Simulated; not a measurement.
# Ga, PBE: a self-consistent calculation at fixed positions

Program: an electronic-structure code (development build), plane waves with its own PAW datasets. The system is an isolated atom, molecule or cluster in a periodic box.

## Input

Lengths are in Å, energies in eV and positions fractional. Keys for the starting density, mixing and convergence are left out.

```yaml
crystal:
  lattice:
    - [9.140377, 0.0, 0.0]
    - [0.0, 7.984081, 0.0]
    - [0.0, 0.0, 6.939868]
  atoms:
    - { symbol: Ga, position: [0.525292, 0.503046, 0.015652] }
kpoints:
  mp_grid: { grid: [1, 1, 1], shift: [0.0, 0.0, 0.0] }
magnetization:
  spin_polarized: false
scf:
  occupations: { method: fermi_dirac }
  lower_state_search: "off"
hamiltonian:
  pseudopotentials: { kind: paw }
  xc: pbe
basis:
  ecutwfc: 420
```

## Result

- Free energy: -3780.3478 eV per cell, -3780.3478 eV per atom (its zero depends on the PAW datasets)
- Energy extrapolated to zero smearing: -3780.2181 eV per cell
- Valence electrons: 13
- k-points at the start of the run: 1
- Spin: not polarised

Electrons near each atom are the smooth valence density's integral over a sphere (radii in Å: Ga 1.40). The spheres may overlap, only waves up to 11 Å⁻¹ are summed, and the values aren't ionic charges.

| Atom | Electrons |
|---|---|
| Ga 1 | 11.49 |

Long-wave Fourier components of the smooth valence density, as its integral over the cell times exp(-iG·r), in electrons:

| h k l | d, Å | Re | Im |
|---|---|---|---|
| 1 0 0 | 9.140 | -12.1 | 1.94 |
| 0 1 0 | 7.984 | -12.1 | 0.23 |
| 0 0 1 | 6.940 | 11.9 | -1.17 |
| 1 1 0 | 6.013 | 11.3 | -2.04 |
| 1 -1 0 | 6.013 | 11.4 | -1.60 |
| 1 0 1 | 5.527 | -11.0 | 2.89 |
| 1 0 -1 | 5.527 | -11.3 | 0.69 |
| 0 1 1 | 5.238 | -11.1 | 1.31 |
| 0 1 -1 | 5.238 | -11.2 | -0.89 |
| 2 0 0 | 4.570 | 10.1 | -3.33 |
| 1 1 1 | 4.545 | 10.3 | -2.93 |
| 1 1 -1 | 4.545 | 10.7 | -0.86 |
| 1 -1 1 | 4.545 | 10.4 | -2.53 |
| 1 -1 -1 | 4.545 | 10.7 | -0.45 |

This state isn't known to be the ground state.
